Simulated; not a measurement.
# O, PBE: a self-consistent calculation at fixed positions

Program: an electronic-structure code (development build), plane waves with its own PAW datasets. The system is an isolated atom, molecule or cluster in a periodic box.

## Input

Lengths are in Å, energies in eV and positions fractional. Keys for the starting density, mixing and convergence are left out.

```yaml
crystal:
  lattice:
    - [7.467511, 0.0, 0.0]
    - [0.0, 8.023034, 0.0]
    - [0.0, 0.0, 9.333405]
  atoms:
    - { symbol: O, position: [0.664049, 0.186115, 0.717803] }
kpoints:
  mp_grid: { grid: [1, 1, 1], shift: [0.0, 0.0, 0.0] }
magnetization:
  spin_polarized: false
scf:
  occupations: { method: fermi_dirac }
  lower_state_search: "off"
hamiltonian:
  pseudopotentials: { kind: paw }
  xc: pbe
basis:
  ecutwfc: 420
```

## Result

- Free energy: -560.3388 eV per cell, -560.3388 eV per atom (its zero depends on the PAW datasets)
- Energy extrapolated to zero smearing: -560.1478 eV per cell
- Valence electrons: 6
- k-points at the start of the run: 1
- Spin: not polarised

Electrons near each atom are the smooth valence density's integral over a sphere (radii in Å: O 0.95). The spheres may overlap, only waves up to 11 Å⁻¹ are summed, and the values aren't ionic charges.

| Atom | Electrons |
|---|---|
| O 1 | 5.00 |

Long-wave Fourier components of the smooth valence density, as its integral over the cell times exp(-iG·r), in electrons:

| h k l | d, Å | Re | Im |
|---|---|---|---|
| 0 0 1 | 9.333 | -1.16 | 5.64 |
| 0 1 0 | 8.023 | 2.22 | -5.23 |
| 1 0 0 | 7.468 | -2.89 | 4.83 |
| 0 1 1 | 6.084 | 4.49 | 3.10 |
| 0 1 -1 | 6.084 | -5.35 | -1.08 |
| 1 0 1 | 5.831 | -3.99 | -3.66 |
| 1 0 -1 | 5.831 | 5.11 | 1.79 |
| 1 1 0 | 5.466 | 3.14 | 4.32 |
| 1 -1 0 | 5.466 | -5.29 | -0.74 |
| 1 1 1 | 4.717 | -4.68 | 2.13 |
| 1 1 -1 | 4.717 | 3.46 | -3.80 |
| 1 -1 1 | 4.717 | 1.72 | -4.84 |
| 1 -1 -1 | 4.717 | 0.33 | 5.13 |
| 0 0 2 | 4.667 | -4.71 | -2.02 |

This state isn't known to be the ground state.
